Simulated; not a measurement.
# TiI2O2, a composed functional: a self-consistent calculation at fixed positions

Program: an electronic-structure code (development build), plane waves with its own PAW datasets. The cell is a known structure type with other elements put in, then strained and with its atoms displaced. It was generated, and needn't be a real material.

## Input

Lengths are in Å, energies in eV and positions fractional. Keys for the starting density, mixing and convergence are left out.

```yaml
crystal:
  lattice:
    - [0.08815, 3.8201, 0.042539]
    - [3.898177, 0.084617, -0.001367]
    - [1.996195, 1.861785, -8.475757]
  atoms:
    - { symbol: Ti, position: [0.988003, 0.000825, 0.999507], spin: 1.0 }
    - { symbol: I, position: [0.155453, 0.168434, 0.670517] }
    - { symbol: I, position: [0.830175, 0.847706, 0.32693] }
    - { symbol: O, position: [0.514888, 0.001633, 0.99766] }
    - { symbol: O, position: [0.022139, 0.522097, 0.000842] }
kpoints:
  mp_grid: { grid: [5, 5, 2], shift: [0, 0, 0] }
magnetization:
  spin_polarized: true
scf:
  occupations: { method: fermi_dirac, width: 0.0163 }
hamiltonian:
  pseudopotentials: { kind: paw }
  xc: { exchange: pbesol, correlation: pbesol, exx: { coeff: 0.314 } }
basis:
  ecutwfc: 420
```

## Result

- Free energy: -18540.4774 eV per cell, -3708.0955 eV per atom (its zero depends on the PAW datasets)
- Energy extrapolated to zero smearing: -18540.4774 eV per cell
- Valence electrons: 58
- k-points at the start of the run: 26
- Spin: collinear
- Total spin moment of the cell: about -2.0 μB

Electrons near each atom are the smooth valence density's integral over a sphere (radii in Å: Ti 1.40, I 1.40, O 0.95). The spheres may overlap, only waves up to 11 Å⁻¹ are summed, and the values aren't ionic charges. The spin moments are the program's own, from other spheres that don't overlap.

| Atom | Electrons | Spin moment, μB |
|---|---|---|
| Ti 1 | 11.66 | 0.12 |
| I 2 | 14.97 | -0.42 |
| I 3 | 14.98 | -0.41 |
| O 4 | 5.66 | -0.32 |
| O 5 | 5.56 | -0.56 |

Long-wave Fourier components of the smooth valence density, as its integral over the cell times exp(-iG·r), in electrons:

| h k l | d, Å | Re | Im |
|---|---|---|---|
| 0 0 1 | 8.495 | 7.76 | -0.03 |
| 0 0 2 | 4.247 | 5.04 | -0.07 |
| 0 1 1 | 3.798 | 20.1 | 0.25 |
| 0 1 0 | 3.796 | 21.1 | -0.02 |
| 1 0 0 | 3.741 | 20.5 | 0.99 |
| 1 0 1 | 3.707 | 20.0 | 0.99 |
| 0 1 2 | 3.212 | -13.7 | 1.55 |
| 0 1 -1 | 3.207 | -13.6 | 1.71 |
| 1 0 -1 | 3.197 | -13.9 | -0.33 |
| 1 0 2 | 3.133 | -13.7 | -1.03 |
| 0 0 3 | 2.832 | 34.2 | 0.64 |
| 1 1 1 | 2.789 | 17.2 | 2.15 |
| 1 -1 0 | 2.667 | 16.2 | 2.59 |
| 1 1 0 | 2.662 | -9.56 | 2.08 |

This state isn't known to be the ground state.
